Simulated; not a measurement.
# Ho2Cu2As4, PBE: a self-consistent calculation at fixed positions

Program: an electronic-structure code (development build), plane waves with its own PAW datasets. The cell is a slab in vacuum. It was generated, and needn't be a real material.

## Input

Lengths are in Å, energies in eV and positions fractional. Keys for the starting density, mixing and convergence are left out.

```yaml
crystal:
  lattice:
    - [9.685932, 0.0, 0.0]
    - [-0.011447, -3.820949, 0.0]
    - [0.0, 0.0, 12.120756]
  atoms:
    - { symbol: Ho, position: [0.242942, 0.241412, 0.078116] }
    - { symbol: Ho, position: [0.76016, 0.730507, 0.232426] }
    - { symbol: Cu, position: [0.504866, 0.258581, 0.237157] }
    - { symbol: Cu, position: [0.501606, 0.737136, 0.080952] }
    - { symbol: As, position: [0.004319, 0.249465, 0.234427] }
    - { symbol: As, position: [0.000558, 0.752201, 0.073369] }
    - { symbol: As, position: [0.340413, 0.753968, 0.231952] }
    - { symbol: As, position: [0.65868, 0.249212, 0.073766] }
kpoints:
  mp_grid: { grid: [2, 5, 1], shift: [0.5, 0.5, 0.0] }
magnetization:
  spin_polarized: false
scf:
  occupations: { method: fermi_dirac }
  lower_state_search: "off"
hamiltonian:
  pseudopotentials: { kind: paw }
  xc: pbe
basis:
  ecutwfc: 420
```

## Result

- Free energy: -55310.1741 eV per cell, -6913.7718 eV per atom (its zero depends on the PAW datasets)
- Energy extrapolated to zero smearing: -55309.4785 eV per cell
- Valence electrons: 140
- k-points at the start of the run: 5
- Spin: not polarised

Electrons near each atom are the smooth valence density's integral over a sphere (radii in Å: Ho 1.40, Cu 1.40, As 1.40). The spheres may overlap, only waves up to 11 Å⁻¹ are summed, and the values aren't ionic charges.

| Atom | Electrons |
|---|---|
| Ho 1 | 19.00 |
| Ho 2 | 18.98 |
| Cu 3 | 18.55 |
| Cu 4 | 18.64 |
| As 5 | 13.88 |
| As 6 | 13.88 |
| As 7 | 14.10 |
| As 8 | 14.07 |

Long-wave Fourier components of the smooth valence density, as the integral over the cell of the density times exp(-iG·r), in electrons:

| h k l | d, Å | Re | Im |
|---|---|---|---|
| 0 0 1 | 12.121 | 67.1 | -99.4 |
| 1 0 0 | 9.686 | -21.6 | 0.24 |
| 1 0 1 | 7.567 | -6.56 | 10.8 |
| 1 0 -1 | 7.567 | -13.8 | -21.3 |
| 0 0 2 | 6.060 | -26.1 | -64.5 |
| 1 0 2 | 5.138 | 0.58 | 1.05 |
| 1 0 -2 | 5.138 | 9.36 | -20.7 |
| 2 0 0 | 4.843 | 14.5 | -1.55 |
| 2 0 1 | 4.497 | 12.0 | -20.9 |
| 2 0 -1 | 4.497 | 0.77 | 0.11 |
| 0 0 3 | 4.040 | -10.2 | -2.11 |
| 0 1 0 | 3.821 | -2.67 | -0.13 |
| 2 0 2 | 3.783 | -10.5 | -23.8 |
| 2 0 -2 | 3.783 | 4.18 | -11.7 |

This state isn't known to be the ground state. Spin polarisation was switched off, and a magnetic state may lie much lower.
